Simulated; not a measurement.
# Se2CrAg, PBE: a self-consistent calculation at fixed positions

Program: an electronic-structure code (development build), plane waves with its own PAW datasets. The cell is strained, with displaced atoms. It was generated, and needn't be a real material.

## Input

Lengths are in Å, energies in eV and positions fractional. Keys for the starting density, mixing and convergence are left out.

```yaml
crystal:
  lattice:
    - [3.694881, -0.011532, -0.033678]
    - [-1.857428, 3.226195, 0.029187]
    - [-1.915309, 1.106568, 7.086499]
  atoms:
    - { symbol: Se, position: [0.165281, 0.813462, 0.410859] }
    - { symbol: Cr, position: [0.67539, 0.301533, 0.190212], spin: 3, spin_axis: [1.0, 0.0, 0.0] }
    - { symbol: Ag, position: [0.328449, 0.797325, 0.798085] }
    - { symbol: Se, position: [0.029882, 0.009373, 0.034045] }
kpoints:
  mp_grid: { grid: [6, 6, 3], shift: [0.5, 0.0, 0.5] }
magnetization:
  noncollinear: true
  spin_orbit: false
  spin_spiral: { q: [-0.5, 0.244, -0.031] }
scf:
  occupations: { method: gaussian, width: 0.0221 }
hamiltonian:
  pseudopotentials: { kind: paw }
  xc: pbe
basis:
  ecutwfc: 420
```

## Result

- Free energy: -21905.7626 eV per cell, -5476.4407 eV per atom (its zero depends on the PAW datasets)
- Energy extrapolated to zero smearing: -21905.7624 eV per cell
- Valence electrons: 65
- k-points at the start of the run: 54
- Spin: spinor wavefunctions

Electrons near each atom are the smooth valence density's integral over a sphere (radii in Å: Se 1.40, Cr 1.40, Ag 1.40). The spheres may overlap, only waves up to 11 Å⁻¹ are summed, and the values aren't ionic charges. The spin moments are the program's own, under a smooth weight round each atom that overlaps its neighbours', so an atom can show some of a neighbour's spin and they needn't add up to the total. Each is in the spiral's frame at its atom.

| Atom | Electrons | Spin moment (x, y, z), μB |
|---|---|---|
| Se 1 | 15.05 | -0.02, -0.02, 0.00 |
| Cr 2 | 13.57 | 2.53, 0.00, 0.00 |
| Ag 3 | 17.97 | 0.00, -0.01, 0.00 |
| Se 4 | 15.46 | 0.01, -0.06, 0.00 |

Long-wave Fourier components of the smooth valence density, as its integral over the cell times exp(-iG·r), in electrons:

| h k l | d, Å | Re | Im |
|---|---|---|---|
| 0 0 1 | 7.064 | 11.7 | -6.23 |
| 0 0 2 | 3.532 | -2.94 | 6.74 |
| 1 -1 -1 | 3.186 | 24.3 | 9.21 |
| 0 1 0 | 3.180 | 16.4 | 13.0 |
| 1 0 0 | 3.155 | 6.12 | -14.6 |
| 0 1 1 | 3.088 | -7.73 | -7.11 |
| 1 0 -1 | 3.070 | -10.7 | 12.8 |
| 1 -1 0 | 3.058 | -14.8 | -14.5 |
| 1 -1 -2 | 2.772 | 19.6 | 10.1 |
| 0 1 -1 | 2.743 | 20.3 | -9.91 |
| 1 0 1 | 2.722 | 14.3 | -1.11 |
| 0 1 2 | 2.574 | -10.1 | 3.45 |
| 1 0 -2 | 2.567 | 0.50 | -2.75 |
| 1 -1 1 | 2.537 | -3.16 | -0.12 |

This state isn't known to be the ground state.
